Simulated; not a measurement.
# P8Mg4Si4, r2SCAN: a self-consistent calculation at fixed positions

Program: an electronic-structure code (development build), plane waves with its own PAW datasets. The cell is a slab in vacuum. It was generated, and needn't be a real material.

## Input

Lengths are in Å, energies in eV and positions fractional. Keys for the starting density, mixing and convergence are left out.

```yaml
crystal:
  lattice:
    - [5.642621, 0.0, 0.0]
    - [-2.755005, -5.855128, 0.0]
    - [0.0, 0.0, 16.950868]
  atoms:
    - { symbol: P, position: [0.264993, 0.037977, 0.162045] }
    - { symbol: P, position: [0.510997, 0.541608, 0.467459] }
    - { symbol: P, position: [0.953818, 0.415095, 0.099829] }
    - { symbol: P, position: [0.192459, 0.910791, 0.379481] }
    - { symbol: P, position: [0.660538, 0.826486, 0.011994] }
    - { symbol: P, position: [0.912672, 0.23736, 0.315319] }
    - { symbol: P, position: [0.626271, 0.678748, 0.252905] }
    - { symbol: P, position: [0.851501, 0.129806, 0.53059] }
    - { symbol: Mg, position: [0.633732, 0.300688, 0.205748] }
    - { symbol: Mg, position: [0.910712, 0.79418, 0.513558] }
    - { symbol: Mg, position: [0.006115, 0.971106, 0.265087] }
    - { symbol: Mg, position: [0.246699, 0.438346, 0.565007] }
    - { symbol: Si, position: [0.025802, 0.067601, 0.063295] }
    - { symbol: Si, position: [0.282423, 0.573141, 0.350823] }
    - { symbol: Si, position: [0.367075, 0.704503, 0.124457] }
    - { symbol: Si, position: [0.606542, 0.208055, 0.422111] }
kpoints:
  mp_grid: { grid: [4, 3, 1], shift: [0.0, 0.0, 0.0] }
magnetization:
  spin_polarized: false
scf:
  occupations: { method: cold, width: 0.1545 }
  lower_state_search: "off"
hamiltonian:
  pseudopotentials: { kind: paw }
  xc: r2scan
basis:
  ecutwfc: 500
```

## Result

- Free energy: -16330.2593 eV per cell, -1020.6412 eV per atom (its zero depends on the PAW datasets)
- Energy extrapolated to zero smearing: -16330.2624 eV per cell
- Valence electrons: 96
- k-points at the start of the run: 7
- Spin: not polarised

Electrons near each atom are the smooth valence density's integral over a sphere (radii in Å: P 1.39, Mg 1.40, Si 1.40). The spheres may overlap, only waves up to 11 Å⁻¹ are summed, and the values aren't ionic charges.

| Atom | Electrons |
|---|---|
| P 1 | 4.85 |
| P 2 | 4.71 |
| P 3 | 4.38 |
| P 4 | 4.50 |
| P 5 | 4.40 |
| P 6 | 4.65 |
| P 7 | 4.55 |
| P 8 | 4.48 |
| Mg 9 | 9.31 |
| Mg 10 | 9.10 |
| Mg 11 | 9.90 |
| Mg 12 | 9.20 |
| Si 13 | 3.32 |
| Si 14 | 3.20 |
| Si 15 | 3.08 |
| Si 16 | 3.06 |

Long-wave Fourier components of the smooth valence density, as its integral over the cell times exp(-iG·r), in electrons:

| h k l | d, Å | Re | Im |
|---|---|---|---|
| 0 0 1 | 16.951 | -20.1 | -43.7 |
| 0 0 2 | 8.475 | 6.62 | -12.0 |
| 0 1 0 | 5.855 | 3.44 | -1.29 |
| 0 0 3 | 5.650 | -15.6 | 14.0 |
| 0 1 1 | 5.534 | 1.14 | -10.7 |
| 0 1 -1 | 5.534 | 9.43 | 6.32 |
| 1 0 0 | 5.106 | 10.1 | 4.12 |
| 1 -1 0 | 5.061 | 14.6 | 2.24 |
| 1 0 1 | 4.889 | -1.50 | 1.41 |
| 1 0 -1 | 4.889 | -12.0 | 6.42 |
| 1 -1 1 | 4.849 | -19.9 | -4.80 |
| 1 -1 -1 | 4.849 | -0.37 | -0.65 |
| 0 1 2 | 4.817 | -12.7 | 15.5 |
| 0 1 -2 | 4.817 | -0.89 | 3.26 |

This state isn't known to be the ground state.
